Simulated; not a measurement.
# Tb4Cl4Br4, a composed functional: a self-consistent calculation at fixed positions

Program: an electronic-structure code (development build), plane waves with its own PAW datasets. The cell is disordered. It was generated, and needn't be a real material.

## Input

Lengths are in Å, energies in eV and positions fractional. Keys for the starting density, mixing and convergence are left out.

```yaml
crystal:
  lattice:
    - [5.636698, 0.207904, -0.81287]
    - [0.223324, 7.078443, 0.89184]
    - [-0.464149, 1.012433, 7.539259]
  atoms:
    - { symbol: Tb, position: [0.211305, 0.69931, 0.485708] }
    - { symbol: Tb, position: [0.204118, 0.237429, 0.391047] }
    - { symbol: Tb, position: [0.05048, 0.282989, 0.81016] }
    - { symbol: Tb, position: [0.606021, 0.3731, 0.053763] }
    - { symbol: Cl, position: [0.137241, 0.623595, 0.114776] }
    - { symbol: Cl, position: [0.762549, 0.033497, 0.383511] }
    - { symbol: Cl, position: [0.053697, 0.896833, 0.743866] }
    - { symbol: Cl, position: [0.827897, 0.987361, 0.057847] }
    - { symbol: Br, position: [0.315817, 0.935347, 0.121497] }
    - { symbol: Br, position: [0.60841, 0.969536, 0.689398] }
    - { symbol: Br, position: [0.711935, 0.687684, 0.255114] }
    - { symbol: Br, position: [0.743063, 0.65847, 0.60758] }
kpoints:
  mp_grid: { grid: [3, 3, 3], shift: [0.0, 0.5, 0.5] }
magnetization:
  spin_polarized: false
scf:
  occupations: { method: fermi_dirac }
  lower_state_search: "off"
hamiltonian:
  pseudopotentials: { kind: paw }
  xc: { exchange: { rpbe: 0.24, b88: 0.76 }, correlation: pbe }
basis:
  ecutwfc: 420
```

## Result

- Free energy: -55369.5786 eV per cell, -4614.1316 eV per atom (its zero depends on the PAW datasets)
- Energy extrapolated to zero smearing: -55367.8484 eV per cell
- Valence electrons: 132
- k-points at the start of the run: 14
- Spin: not polarised

Electrons near each atom are the smooth valence density's integral over a sphere (radii in Å: Tb 1.40, Cl 1.28, Br 1.40). The spheres may overlap, only waves up to 11 Å⁻¹ are summed, and the values aren't ionic charges.

| Atom | Electrons |
|---|---|
| Tb 1 | 16.83 |
| Tb 2 | 16.80 |
| Tb 3 | 16.83 |
| Tb 4 | 16.80 |
| Cl 5 | 6.26 |
| Cl 6 | 6.32 |
| Cl 7 | 6.32 |
| Cl 8 | 6.32 |
| Br 9 | 6.22 |
| Br 10 | 6.21 |
| Br 11 | 6.29 |
| Br 12 | 6.30 |

Long-wave Fourier components of the smooth valence density, as its integral over the cell times exp(-iG·r), in electrons:

| h k l | d, Å | Re | Im |
|---|---|---|---|
| 0 0 1 | 7.198 | -4.90 | -7.13 |
| 0 1 0 | 6.867 | -0.57 | -8.13 |
| 0 1 1 | 5.809 | -2.38 | -14.1 |
| 1 0 0 | 5.557 | 15.4 | -12.2 |
| 1 0 -1 | 4.947 | -5.36 | 7.32 |
| 1 1 0 | 4.559 | 2.78 | 0.14 |
| 0 1 -1 | 4.412 | -8.17 | -19.2 |
| 1 -1 -1 | 4.200 | 11.3 | -8.85 |
| 1 -1 0 | 4.115 | 4.56 | 6.71 |
| 1 0 1 | 4.000 | -10.1 | 34.3 |
| 1 1 1 | 3.853 | 23.1 | -7.11 |
| 1 1 -1 | 3.850 | 3.82 | -0.46 |
| 0 1 2 | 3.611 | 12.0 | 10.6 |
| 0 0 2 | 3.599 | 10.6 | 2.80 |

This state isn't known to be the ground state.
